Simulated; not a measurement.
# Si2Co2La, PBE: a self-consistent calculation at fixed positions

Program: an electronic-structure code (development build), plane waves with its own PAW datasets. The cell is a known structure type with other elements put in, then strained and with its atoms displaced. It was generated, and needn't be a real material.

## Input

Lengths are in Å, energies in eV and positions fractional. Keys for the starting density, mixing and convergence are left out.

```yaml
crystal:
  lattice:
    - [0.029197, 4.123943, 0.060738]
    - [3.982656, 0.029197, -0.043621]
    - [2.060598, 2.000445, -5.039446]
  atoms:
    - { symbol: Si, position: [0.372525, 0.379214, 0.241248] }
    - { symbol: Si, position: [0.615039, 0.613237, 0.7549] }
    - { symbol: Co, position: [0.761255, 0.246295, 0.504838] }
    - { symbol: Co, position: [0.236876, 0.727742, 0.510649] }
    - { symbol: La, position: [0.982242, 0.976475, 0.01536] }
kpoints:
  mp_grid: { grid: [5, 5, 4], shift: [0.5, 0.0, 0.0] }
magnetization:
  spin_polarized: false
scf:
  occupations: { method: fermi_dirac }
  lower_state_search: "off"
hamiltonian:
  pseudopotentials: { kind: paw }
  xc: pbe
basis:
  ecutwfc: 420
```

## Result

- Free energy: -17777.2493 eV per cell, -3555.4499 eV per atom (its zero depends on the PAW datasets)
- Energy extrapolated to zero smearing: -17777.1789 eV per cell
- Valence electrons: 53
- k-points at the start of the run: 51
- Spin: not polarised

Electrons near each atom are the smooth valence density's integral over a sphere (radii in Å: Si 1.40, Co 1.39, La 1.40). The spheres may overlap, only waves up to 11 Å⁻¹ are summed, and the values aren't ionic charges.

| Atom | Electrons |
|---|---|
| Si 1 | 3.61 |
| Si 2 | 3.65 |
| Co 3 | 16.76 |
| Co 4 | 16.75 |
| La 5 | 8.31 |

Long-wave Fourier components of the smooth valence density, as its integral over the cell times exp(-iG·r), in electrons:

| h k l | d, Å | Re | Im |
|---|---|---|---|
| 0 0 1 | 5.045 | -22.7 | 0.76 |
| 1 0 0 | 3.857 | 5.18 | 0.55 |
| 1 0 1 | 3.777 | 1.38 | 0.02 |
| 0 1 1 | 3.732 | 4.17 | 0.24 |
| 0 1 0 | 3.676 | 1.21 | 0.61 |
| 1 1 1 | 2.885 | -19.0 | -0.20 |
| 1 -1 0 | 2.843 | -19.0 | 1.77 |
| 1 0 -1 | 2.645 | 1.79 | 0.56 |
| 0 1 2 | 2.598 | 3.38 | -0.08 |
| 1 0 2 | 2.569 | 4.66 | -0.26 |
| 0 1 -1 | 2.542 | 5.24 | 0.92 |
| 0 0 2 | 2.523 | 24.1 | -2.78 |
| 1 -1 -1 | 2.516 | 25.5 | -0.45 |
| 1 1 0 | 2.510 | 25.1 | 2.67 |

This state isn't known to be the ground state.
